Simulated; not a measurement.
# Pb2W2O8, r2SCAN: a self-consistent calculation at fixed positions

Program: an electronic-structure code (development build), plane waves with its own PAW datasets. The cell matches entry 9009815 of the Crystallography Open Database, at 1.032 times its volume per atom.

## Input

Lengths are in Å, energies in eV and positions fractional. Keys for the starting density, mixing and convergence are left out.

```yaml
crystal:
  lattice:
    - [0.0, 5.512679, 0.0]
    - [5.512679, 0.0, 0.0]
    - [2.756339, 2.756339, -6.05884]
  atoms:
    - { symbol: Pb, position: [0.875, 0.625, 0.75] }
    - { symbol: Pb, position: [0.125, 0.375, 0.25] }
    - { symbol: W, position: [0.375, 0.125, 0.75] }
    - { symbol: W, position: [0.625, 0.875, 0.25] }
    - { symbol: O, position: [0.15252, 0.2735, 0.91504] }
    - { symbol: O, position: [0.7735, 0.93244, 0.41504] }
    - { symbol: O, position: [0.43244, 0.81146, 0.91504] }
    - { symbol: O, position: [0.31146, 0.65252, 0.41504] }
    - { symbol: O, position: [0.84748, 0.7265, 0.08496] }
    - { symbol: O, position: [0.2265, 0.06756, 0.58496] }
    - { symbol: O, position: [0.56756, 0.18854, 0.08496] }
    - { symbol: O, position: [0.68854, 0.34748, 0.58496] }
kpoints:
  mp_grid: { grid: [4, 4, 3], shift: [0.5, 0.5, 0.0] }
magnetization:
  spin_polarized: false
scf:
  occupations: { method: methfessel_paxton, width: 0.043 }
  lower_state_search: "off"
hamiltonian:
  pseudopotentials: { kind: paw }
  xc: r2scan
basis:
  ecutwfc: 500
```

## Result

- Free energy: -49189.1735 eV per cell, -4099.0978 eV per atom (its zero depends on the PAW datasets)
- Energy extrapolated to zero smearing: -49189.1735 eV per cell
- Valence electrons: 104
- k-points at the start of the run: 24
- Spin: not polarised

Electrons near each atom are the smooth valence density's integral over a sphere (radii in Å: Pb 1.40, W 1.40, O 0.95). The spheres may overlap, only waves up to 11 Å⁻¹ are summed, and the values aren't ionic charges.

| Atom | Electrons |
|---|---|
| Pb 1 | 11.71 |
| Pb 2 | 11.71 |
| W 3 | 13.88 |
| W 4 | 13.88 |
| O 5 | 5.77 |
| O 6 | 5.77 |
| O 7 | 5.77 |
| O 8 | 5.77 |
| O 9 | 5.77 |
| O 10 | 5.77 |
| O 11 | 5.77 |
| O 12 | 5.77 |

Long-wave Fourier components of the smooth valence density, as its integral over the cell times exp(-iG·r), in electrons:

| h k l | d, Å | Re | Im |
|---|---|---|---|
| 0 1 0 | 5.018 | 6.00 | 0.00 |
| 0 1 1 | 5.018 | 6.00 | 0.00 |
| 1 0 0 | 5.018 | -6.00 | 0.00 |
| 1 0 1 | 5.018 | 6.00 | 0.00 |
| 1 1 0 | 3.278 | -33.1 | 0.00 |
| 1 1 2 | 3.278 | 33.1 | 0.00 |
| 1 -1 1 | 3.278 | 33.1 | 0.00 |
| 1 -1 -1 | 3.278 | -33.1 | 0.00 |
| 1 0 -1 | 3.258 | -6.68 | 0.00 |
| 0 1 2 | 3.258 | -6.68 | 0.00 |
| 0 1 -1 | 3.258 | -6.68 | 0.00 |
| 1 0 2 | 3.258 | 6.68 | 0.00 |
| 0 0 2 | 3.029 | -12.0 | 0.00 |
| 0 2 1 | 2.756 | 7.01 | 0.00 |

This state isn't known to be the ground state.
